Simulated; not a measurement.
# HSnGaCa, PBEsol: a self-consistent calculation at fixed positions

Program: an electronic-structure code (development build), plane waves with its own PAW datasets. The cell is strained, with displaced atoms. It was generated, and needn't be a real material.

## Input

Lengths are in Å, energies in eV and positions fractional. Keys for the starting density, mixing and convergence are left out.

```yaml
crystal:
  lattice:
    - [2.144297, 3.763327, -0.019588]
    - [-2.192805, 3.791333, -0.133998]
    - [0.129613, -0.100456, 5.197369]
  atoms:
    - { symbol: H, position: [0.665385, 0.669359, 0.974613] }
    - { symbol: Sn, position: [0.332121, 0.328533, 0.452158] }
    - { symbol: Ga, position: [0.664295, 0.654623, 0.612092] }
    - { symbol: Ca, position: [0.001523, 0.996821, 0.994146] }
kpoints:
  mp_grid: { grid: [5, 5, 4], shift: [0.0, 0.0, 0.0] }
magnetization:
  spin_polarized: false
scf:
  occupations: { method: fermi_dirac }
  lower_state_search: "off"
hamiltonian:
  pseudopotentials: { kind: paw }
  xc: pbesol
basis:
  ecutwfc: 420
```

## Result

- Free energy: -11503.8347 eV per cell, -2875.9587 eV per atom (its zero depends on the PAW datasets)
- Energy extrapolated to zero smearing: -11503.8282 eV per cell
- Valence electrons: 38
- k-points at the start of the run: 51
- Spin: not polarised

Electrons near each atom are the smooth valence density's integral over a sphere (radii in Å: H 0.66, Sn 1.40, Ga 1.40, Ca 1.40). The spheres may overlap, only waves up to 11 Å⁻¹ are summed, and the values aren't ionic charges.

| Atom | Electrons |
|---|---|
| H 1 | 0.61 |
| Sn 2 | 12.40 |
| Ga 3 | 12.16 |
| Ca 4 | 8.37 |

Long-wave Fourier components of the smooth valence density, as its integral over the cell times exp(-iG·r), in electrons:

| h k l | d, Å | Re | Im |
|---|---|---|---|
| 0 0 1 | 5.189 | -10.8 | 4.36 |
| 0 1 0 | 3.776 | -4.18 | 0.63 |
| 1 1 0 | 3.775 | -3.33 | -1.59 |
| 1 0 0 | 3.740 | -3.88 | 0.88 |
| 0 1 -1 | 3.151 | 20.7 | 4.06 |
| 1 1 -1 | 3.111 | 4.94 | 0.05 |
| 1 0 1 | 3.070 | 5.46 | -0.21 |
| 1 0 -1 | 2.999 | 19.8 | 3.01 |
| 1 1 1 | 2.997 | 19.7 | -1.84 |
| 0 1 1 | 2.965 | 5.63 | -0.18 |
| 0 0 2 | 2.595 | 12.7 | -3.71 |
| 0 1 -2 | 2.205 | -7.93 | -5.53 |
| 1 2 0 | 2.187 | 17.6 | 1.73 |
| 1 1 -2 | 2.178 | 10.0 | 1.04 |

This state isn't known to be the ground state.
